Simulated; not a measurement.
# CaPd5, PBE: a self-consistent calculation at fixed positions

Program: an electronic-structure code (development build), plane waves with its own PAW datasets. The cell is disordered. It was generated, and needn't be a real material.

## Input

Lengths are in Å, energies in eV and positions fractional. Keys for the starting density, mixing and convergence are left out.

```yaml
crystal:
  lattice:
    - [5.182694, -0.599845, 0.424672]
    - [0.830617, 4.140653, 0.514554]
    - [0.748112, -0.109346, 5.018612]
  atoms:
    - { symbol: Ca, position: [0.123614, 0.955427, 0.686272] }
    - { symbol: Pd, position: [0.091529, 0.212252, 0.172577] }
    - { symbol: Pd, position: [0.37565, 0.675857, 0.074143] }
    - { symbol: Pd, position: [0.812587, 0.466833, 0.843472] }
    - { symbol: Pd, position: [0.851414, 0.721341, 0.348581] }
    - { symbol: Pd, position: [0.446164, 0.433853, 0.537465] }
kpoints:
  mp_grid: { grid: [4, 4, 4], shift: [0.5, 0.0, 0.0] }
magnetization:
  spin_polarized: false
scf:
  occupations: { method: fermi_dirac }
  lower_state_search: "off"
hamiltonian:
  pseudopotentials: { kind: paw }
  xc: pbe
basis:
  ecutwfc: 420
```

## Result

- Free energy: -36679.9004 eV per cell, -6113.3167 eV per atom (its zero depends on the PAW datasets)
- Energy extrapolated to zero smearing: -36679.8002 eV per cell
- Valence electrons: 100
- k-points at the start of the run: 32
- Spin: not polarised

Electrons near each atom are the smooth valence density's integral over a sphere (radii in Å: Ca 1.40, Pd 1.40). The spheres may overlap, only waves up to 11 Å⁻¹ are summed, and the values aren't ionic charges.

| Atom | Electrons |
|---|---|
| Ca 1 | 8.84 |
| Pd 2 | 17.49 |
| Pd 3 | 17.41 |
| Pd 4 | 17.40 |
| Pd 5 | 17.41 |
| Pd 6 | 17.31 |

Long-wave Fourier components of the smooth valence density, as its integral over the cell times exp(-iG·r), in electrons:

| h k l | d, Å | Re | Im |
|---|---|---|---|
| 1 0 0 | 5.085 | 8.11 | -3.25 |
| 0 0 1 | 4.911 | 2.47 | -9.25 |
| 0 1 0 | 4.211 | -25.8 | 6.17 |
| 1 0 1 | 3.999 | -1.53 | -12.0 |
| 0 1 1 | 3.386 | 5.87 | -5.89 |
| 1 1 0 | 3.352 | 8.76 | -17.0 |
| 1 0 -1 | 3.199 | 11.3 | 1.28 |
| 1 -1 0 | 3.145 | 21.3 | -5.01 |
| 1 1 1 | 3.127 | 5.85 | -13.2 |
| 0 1 -1 | 3.036 | -5.86 | 5.39 |
| 1 -1 1 | 2.716 | -1.93 | 3.15 |
| 1 -1 -1 | 2.586 | -33.0 | 25.0 |
| 2 0 0 | 2.543 | 2.11 | 19.0 |
| 1 1 -1 | 2.510 | -0.21 | -30.7 |

This state isn't known to be the ground state.
